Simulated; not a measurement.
# Sc2Si2Au2, PBE: a self-consistent calculation at fixed positions

Program: an electronic-structure code (development build), plane waves with its own PAW datasets. The cell is a crystal's, with a point defect. It was generated, and needn't be a real material.

## Input

Lengths are in Å, energies in eV and positions fractional. Keys for the starting density, mixing and convergence are left out.

```yaml
crystal:
  lattice:
    - [4.334692, -0.008881, 0.002812]
    - [-2.175037, 3.734608, 0.012788]
    - [0.004542, 0.026472, 6.948418]
  atoms:
    - { symbol: Sc, position: [0.999937, 0.997001, 0.502613] }
    - { symbol: Si, position: [0.670685, 0.339824, 0.21332] }
    - { symbol: Au, position: [0.65983, 0.342315, 0.784889] }
    - { symbol: Sc, position: [0.991914, 0.987144, 0.996358] }
    - { symbol: Si, position: [0.340458, 0.661321, 0.288651] }
    - { symbol: Au, position: [0.336058, 0.685528, 0.6997] }
kpoints:
  mp_grid: { grid: [5, 5, 3], shift: [0.0, 0.0, 0.0] }
magnetization:
  spin_polarized: false
scf:
  occupations: { method: fermi_dirac }
hamiltonian:
  pseudopotentials: { kind: paw }
  xc: pbe
basis:
  ecutwfc: 420
```

## Result

- Free energy: -31844.2610 eV per cell, -5307.3768 eV per atom (its zero depends on the PAW datasets)
- Energy extrapolated to zero smearing: -31844.1886 eV per cell
- Valence electrons: 68
- k-points at the start of the run: 38
- Spin: not polarised

Electrons near each atom are the smooth valence density's integral over a sphere (radii in Å: Sc 1.40, Si 1.40, Au 1.40). The spheres may overlap, only waves up to 11 Å⁻¹ are summed, and the values aren't ionic charges.

| Atom | Electrons |
|---|---|
| Sc 1 | 9.52 |
| Si 2 | 3.30 |
| Au 3 | 18.13 |
| Sc 4 | 9.48 |
| Si 5 | 3.31 |
| Au 6 | 18.15 |

Long-wave Fourier components of the smooth valence density, as the integral over the cell of the density times exp(-iG·r), in electrons:

| h k l | d, Å | Re | Im |
|---|---|---|---|
| 0 0 1 | 6.948 | -1.65 | 27.5 |
| 1 -1 0 | 3.755 | -0.50 | -1.72 |
| 1 0 0 | 3.741 | -1.45 | 0.27 |
| 0 1 0 | 3.730 | -0.04 | 1.90 |
| 0 0 2 | 3.474 | -11.1 | -2.06 |
| 1 -1 -1 | 3.307 | -0.41 | 4.30 |
| 1 0 1 | 3.301 | 0.50 | -4.61 |
| 1 -1 1 | 3.300 | 2.71 | -17.0 |
| 0 1 1 | 3.297 | -0.74 | -15.9 |
| 1 0 -1 | 3.287 | 0.62 | 17.8 |
| 0 1 -1 | 3.276 | 0.75 | 3.80 |
| 1 -1 -2 | 2.553 | 11.5 | -0.35 |
| 1 0 2 | 2.552 | 12.1 | 0.33 |
| 0 1 2 | 2.552 | 27.8 | 0.76 |

This state isn't known to be the ground state.
